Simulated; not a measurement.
# Ca12O11, r2SCAN: a self-consistent calculation at fixed positions

Program: an electronic-structure code (development build), plane waves with its own PAW datasets. The cell is a crystal's, with a point defect. It was generated, and needn't be a real material.

## Input

Lengths are in Å, energies in eV and positions fractional. Keys for the starting density, mixing and convergence are left out.

```yaml
crystal:
  lattice:
    - [0.0, 4.85515325, 4.85515325]
    - [4.85515325, 0.0, 4.85515325]
    - [7.28272988, 7.28272988, 0.0]
  atoms:
    - { symbol: Ca, position: [0.0, 0.0, 0.0] }
    - { symbol: Ca, position: [0.0, 0.0, 0.333333333] }
    - { symbol: Ca, position: [0.997556629, 0.997556629, 0.668295581], spin: 0.1667 }
    - { symbol: Ca, position: [0.997556629, 0.502443371, 0.998371086], spin: 0.1667 }
    - { symbol: Ca, position: [0.0, 0.5, 0.333333333] }
    - { symbol: Ca, position: [0.997556629, 0.502443371, 0.668295581], spin: 0.1667 }
    - { symbol: Ca, position: [0.502443371, 0.997556629, 0.998371086], spin: 0.1667 }
    - { symbol: Ca, position: [0.5, 0.0, 0.333333333] }
    - { symbol: Ca, position: [0.502443371, 0.997556629, 0.668295581], spin: 0.1667 }
    - { symbol: Ca, position: [0.502443371, 0.502443371, 0.998371086], spin: 0.1667 }
    - { symbol: Ca, position: [0.5, 0.5, 0.333333333] }
    - { symbol: Ca, position: [0.5, 0.5, 0.666666667] }
    - { symbol: O, position: [0.25, 0.25, 0.166666667] }
    - { symbol: O, position: [0.25, 0.25, 0.5] }
    - { symbol: O, position: [0.25, 0.25, 0.833333333] }
    - { symbol: O, position: [0.25, 0.75, 0.166666667] }
    - { symbol: O, position: [0.25, 0.75, 0.5] }
    - { symbol: O, position: [0.25, 0.75, 0.833333333] }
    - { symbol: O, position: [0.75, 0.25, 0.166666667] }
    - { symbol: O, position: [0.75, 0.25, 0.5] }
    - { symbol: O, position: [0.75, 0.25, 0.833333333] }
    - { symbol: O, position: [0.75, 0.75, 0.166666667] }
    - { symbol: O, position: [0.75, 0.75, 0.5] }
kpoints:
  mp_grid: { grid: [3, 3, 2], shift: [0.5, 0.5, 0.5] }
magnetization:
  spin_polarized: true
scf:
  occupations: { method: fermi_dirac }
hamiltonian:
  pseudopotentials: { kind: paw }
  xc: r2scan
basis:
  ecutwfc: 500
total_charge: 1
```

## Result

- Free energy: -28165.2099 eV per cell, -1224.5743 eV per atom (its zero depends on the PAW datasets)
- Energy extrapolated to zero smearing: -28165.2097 eV per cell
- Valence electrons: 185
- k-points at the start of the run: 6
- Spin: collinear
- Total spin moment of the cell: about 1.0 μB

Electrons near each atom are the smooth valence density's integral over a sphere (radii in Å: Ca 1.40, O 0.95). The spheres may overlap, only waves up to 11 Å⁻¹ are summed, and the values aren't ionic charges. The spin moments are the program's own, from other spheres that don't overlap.

| Atom | Electrons | Spin moment, μB |
|---|---|---|
| Ca 1 | 8.57 | 0.00 |
| Ca 2 | 8.57 | 0.00 |
| Ca 3 | 8.54 | 0.02 |
| Ca 4 | 8.54 | 0.02 |
| Ca 5 | 8.56 | 0.00 |
| Ca 6 | 8.54 | 0.02 |
| Ca 7 | 8.54 | 0.02 |
| Ca 8 | 8.56 | 0.00 |
| Ca 9 | 8.54 | 0.02 |
| Ca 10 | 8.54 | 0.02 |
| Ca 11 | 8.57 | 0.00 |
| Ca 12 | 8.57 | 0.00 |
| O 13 | 5.66 | 0.01 |
| O 14 | 5.66 | 0.01 |
| O 15 | 5.67 | 0.01 |
| O 16 | 5.67 | 0.01 |
| O 17 | 5.67 | 0.01 |
| O 18 | 5.67 | 0.01 |
| O 19 | 5.67 | 0.01 |
| O 20 | 5.67 | 0.01 |
| O 21 | 5.67 | 0.01 |
| O 22 | 5.67 | 0.01 |
| O 23 | 5.67 | 0.01 |

Long-wave Fourier components of the smooth valence density, as its integral over the cell times exp(-iG·r), in electrons:

| h k l | d, Å | Re | Im |
|---|---|---|---|
| 0 0 1 | 8.409 | -2.79 | -4.83 |
| 1 1 1 | 5.946 | 2.63 | 4.56 |
| 0 1 1 | 5.606 | 4.78 | -2.76 |
| 1 0 1 | 5.606 | 4.78 | -2.76 |
| 0 1 0 | 5.606 | 0.00 | -5.06 |
| 1 0 0 | 5.606 | 0.00 | -5.06 |
| 1 1 2 | 4.855 | -2.48 | 4.30 |
| 1 1 0 | 4.855 | 5.69 | 0.00 |
| 0 0 2 | 4.205 | 2.36 | -4.08 |
| 0 1 2 | 4.079 | 4.85 | 2.80 |
| 1 0 2 | 4.079 | 4.85 | 2.80 |
| 0 1 -1 | 4.079 | -4.28 | -2.47 |
| 1 0 -1 | 4.079 | -4.28 | -2.47 |
| 1 1 3 | 3.433 | -4.93 | 0.00 |

This state isn't known to be the ground state.
